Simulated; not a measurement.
# SnI3FeNi2P4, a composed functional: a self-consistent calculation at fixed positions

Program: an electronic-structure code (development build), plane waves with its own PAW datasets. The cell is a stack of two films. It was generated, and needn't be a real material.

## Input

Lengths are in Å, energies in eV and positions fractional. Keys for the starting density, mixing and convergence are left out.

```yaml
crystal:
  lattice:
    - [7.460445, 0.01794, -0.040452]
    - [0.211692, 5.754265, 0.013667]
    - [-0.042641, 0.019882, 7.773513]
  atoms:
    - { symbol: Sn, position: [0.833606, 0.893268, 0.174606] }
    - { symbol: I, position: [0.838219, 0.409644, 0.156562] }
    - { symbol: I, position: [0.061249, 0.929001, 0.504589] }
    - { symbol: I, position: [0.555538, 0.907851, 0.500945] }
    - { symbol: Fe, position: [0.299791, 0.421535, 0.175303], spin: 4.0 }
    - { symbol: Ni, position: [0.821569, 0.689805, 0.927431], spin: 2.0 }
    - { symbol: Ni, position: [0.081623, 0.091572, 0.790677], spin: 2.0 }
    - { symbol: P, position: [0.575076, 0.051971, 0.904961] }
    - { symbol: P, position: [0.270858, 0.893456, 0.936242] }
    - { symbol: P, position: [0.033444, 0.382337, 0.919349] }
    - { symbol: P, position: [0.354445, 0.534541, 0.869757] }
kpoints:
  mp_grid: { grid: [3, 3, 3], shift: [0.0, 0.5, 0.0] }
magnetization:
  spin_polarized: true
scf:
  occupations: { method: gaussian, width: 0.0434 }
hamiltonian:
  pseudopotentials: { kind: paw }
  xc: { exchange: { pbe: 0.82, rpw86: 0.18 }, correlation: pbe }
basis:
  ecutwfc: 420
```

## Result

- Free energy: -47799.1076 eV per cell, -4345.3734 eV per atom (its zero depends on the PAW datasets)
- Energy extrapolated to zero smearing: -47799.1051 eV per cell
- Valence electrons: 137
- k-points at the start of the run: 14
- Spin: collinear
- Total spin moment of the cell: about 3.1 μB

Electrons near each atom are the smooth valence density's integral over a sphere (radii in Å: Sn 1.40, I 1.40, Fe 1.40, Ni 1.38, P 1.39). The spheres may overlap, only waves up to 11 Å⁻¹ are summed, and the values aren't ionic charges. The spin moments are the program's own, from other spheres that don't overlap.

| Atom | Electrons | Spin moment, μB |
|---|---|---|
| Sn 1 | 12.30 | 0.00 |
| I 2 | 15.28 | 0.00 |
| I 3 | 15.11 | 0.00 |
| I 4 | 15.00 | -0.01 |
| Fe 5 | 14.84 | 3.03 |
| Ni 6 | 17.75 | -0.01 |
| Ni 7 | 18.10 | -0.05 |
| P 8 | 4.04 | -0.01 |
| P 9 | 4.63 | 0.00 |
| P 10 | 5.01 | -0.01 |
| P 11 | 4.31 | -0.03 |

Long-wave Fourier components of the smooth valence density, as its integral over the cell times exp(-iG·r), in electrons:

| h k l | d, Å | Re | Im |
|---|---|---|---|
| 0 0 1 | 7.773 | 23.8 | -3.37 |
| 1 0 0 | 7.454 | 29.0 | 9.70 |
| 0 1 0 | 5.754 | 17.6 | 12.8 |
| 1 0 -1 | 5.410 | 2.29 | 4.12 |
| 1 0 1 | 5.351 | 24.5 | 20.0 |
| 1 1 0 | 4.644 | -12.8 | -4.50 |
| 0 1 1 | 4.636 | -35.9 | 15.9 |
| 0 1 -1 | 4.613 | -28.7 | -28.5 |
| 1 -1 0 | 4.471 | 29.1 | 1.32 |
| 1 1 -1 | 3.991 | -36.1 | -0.92 |
| 1 1 1 | 3.982 | 6.77 | 6.07 |
| 1 -1 -1 | 3.893 | 1.37 | -15.5 |
| 0 0 2 | 3.886 | 7.14 | -1.81 |
| 1 -1 1 | 3.858 | 18.5 | 4.33 |

This state isn't known to be the ground state.
